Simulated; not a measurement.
# Mn3Rh3As3, a composed functional: a self-consistent calculation at fixed positions

Program: an electronic-structure code (development build), plane waves with its own PAW datasets. The cell matches entry 1008986 of the Crystallography Open Database, at 0.994 times its volume per atom.

## Input

Lengths are in Å, energies in eV and positions fractional. Keys for the starting density, mixing and convergence are left out.

```yaml
crystal:
  lattice:
    - [6.46783483, 0.0, 0.0]
    - [-3.23391741, 5.60131259, 0.0]
    - [0.0, 0.0, 3.70588376]
  atoms:
    - { symbol: Mn, position: [0.58, 0.0, 0.5] }
    - { symbol: Mn, position: [0.42, 0.42, 0.5] }
    - { symbol: Mn, position: [0.0, 0.58, 0.5] }
    - { symbol: Rh, position: [0.255, 0.0, 0.0] }
    - { symbol: Rh, position: [0.745, 0.745, 0.0] }
    - { symbol: Rh, position: [0.0, 0.255, 0.0] }
    - { symbol: As, position: [0.0, 0.0, 0.5] }
    - { symbol: As, position: [0.3333, 0.6667, 0.0] }
    - { symbol: As, position: [0.6667, 0.3333, 0.0] }
kpoints:
  mp_grid: { grid: [3, 3, 5], shift: [0.0, 0.0, 0.5] }
magnetization:
  spin_polarized: false
scf:
  occupations: { method: fermi_dirac }
  lower_state_search: "off"
hamiltonian:
  pseudopotentials: { kind: paw }
  xc: { exchange: r2scan, correlation: pbesol }
basis:
  ecutwfc: 500
```

## Result

- Free energy: -45601.3608 eV per cell, -5066.8179 eV per atom (its zero depends on the PAW datasets)
- Energy extrapolated to zero smearing: -45601.1448 eV per cell
- Valence electrons: 141
- k-points at the start of the run: 12
- Spin: not polarised

Electrons near each atom are the smooth valence density's integral over a sphere (radii in Å: Mn 1.40, Rh 1.40, As 1.40). The spheres may overlap, only waves up to 11 Å⁻¹ are summed, and the values aren't ionic charges.

| Atom | Electrons |
|---|---|
| Mn 1 | 14.27 |
| Mn 2 | 14.27 |
| Mn 3 | 14.27 |
| Rh 4 | 16.51 |
| Rh 5 | 16.51 |
| Rh 6 | 16.51 |
| As 7 | 14.61 |
| As 8 | 14.49 |
| As 9 | 14.49 |

Long-wave Fourier components of the smooth valence density, as its integral over the cell times exp(-iG·r), in electrons:

| h k l | d, Å | Re | Im |
|---|---|---|---|
| 0 1 0 | 5.601 | 3.79 | 0.00 |
| 1 0 0 | 5.601 | 3.79 | 0.00 |
| 1 -1 0 | 5.601 | 3.78 | 0.00 |
| 0 0 1 | 3.706 | 13.8 | 0.00 |
| 1 1 0 | 3.234 | 6.17 | -3.89 |
| 1 -2 0 | 3.234 | 6.17 | -3.89 |
| 2 -1 0 | 3.234 | 6.17 | 3.89 |
| 0 1 1 | 3.091 | -2.22 | 0.00 |
| 0 1 -1 | 3.091 | -2.22 | 0.00 |
| 1 0 1 | 3.091 | -2.22 | 0.00 |
| 1 0 -1 | 3.091 | -2.22 | 0.00 |
| 1 -1 1 | 3.091 | -2.23 | 0.00 |
| 1 -1 -1 | 3.091 | -2.23 | 0.00 |
| 0 2 0 | 2.801 | 10.5 | 0.00 |

This state isn't known to be the ground state.
